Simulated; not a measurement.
# Ti2Tl2, PBE: a self-consistent calculation at fixed positions

Program: an electronic-structure code (development build), plane waves with its own PAW datasets. The cell is a known structure type with other elements put in, at an estimated volume. It was generated, and needn't be a real material.

## Input

Lengths are in Å, energies in eV and positions fractional. Keys for the starting density, mixing and convergence are left out.

```yaml
crystal:
  lattice:
    - [2.984918, 0.0, 0.0]
    - [0.0, 2.984918, 0.0]
    - [0.0, 0.0, 9.203499]
  atoms:
    - { symbol: Ti, position: [0.0, 0.5, 0.608] }
    - { symbol: Ti, position: [0.5, 0.0, 0.392] }
    - { symbol: Tl, position: [0.0, 0.5, 0.13] }
    - { symbol: Tl, position: [0.5, 0.0, 0.87] }
kpoints:
  mp_grid: { grid: [6, 6, 2], shift: [0.5, 0.5, 0.0] }
magnetization:
  spin_polarized: false
scf:
  occupations: { method: fermi_dirac, width: 0.0984 }
  lower_state_search: "off"
hamiltonian:
  pseudopotentials: { kind: paw }
  xc: pbe
basis:
  ecutwfc: 420
```

## Result

- Free energy: -27886.4613 eV per cell, -6971.6153 eV per atom (its zero depends on the PAW datasets)
- Energy extrapolated to zero smearing: -27886.3886 eV per cell
- Valence electrons: 50
- k-points at the start of the run: 12
- Spin: not polarised

Electrons near each atom are the smooth valence density's integral over a sphere (radii in Å: Ti 1.40, Tl 1.40). The spheres may overlap, only waves up to 11 Å⁻¹ are summed, and the values aren't ionic charges.

| Atom | Electrons |
|---|---|
| Ti 1 | 10.79 |
| Ti 2 | 10.79 |
| Tl 3 | 11.45 |
| Tl 4 | 11.45 |

Long-wave Fourier components of the smooth valence density, as its integral over the cell times exp(-iG·r), in electrons:

| h k l | d, Å | Re | Im |
|---|---|---|---|
| 0 0 1 | 9.204 | -1.12 | 0.00 |
| 0 0 2 | 4.602 | 2.98 | 0.00 |
| 0 0 3 | 3.068 | -4.46 | 0.00 |
| 0 1 1 | 2.839 | 0.00 | 0.83 |
| 0 1 -1 | 2.839 | 0.00 | -0.83 |
| 1 0 1 | 2.839 | 0.00 | -0.83 |
| 1 0 -1 | 2.839 | 0.00 | 0.83 |
| 0 1 2 | 2.504 | 0.00 | 23.0 |
| 0 1 -2 | 2.504 | 0.00 | -23.0 |
| 1 0 2 | 2.504 | 0.00 | -23.0 |
| 1 0 -2 | 2.504 | 0.00 | 23.0 |
| 0 0 4 | 2.301 | -19.9 | 0.00 |
| 0 1 3 | 2.139 | 0.00 | -3.91 |
| 0 1 -3 | 2.139 | 0.00 | 3.91 |

This state isn't known to be the ground state.
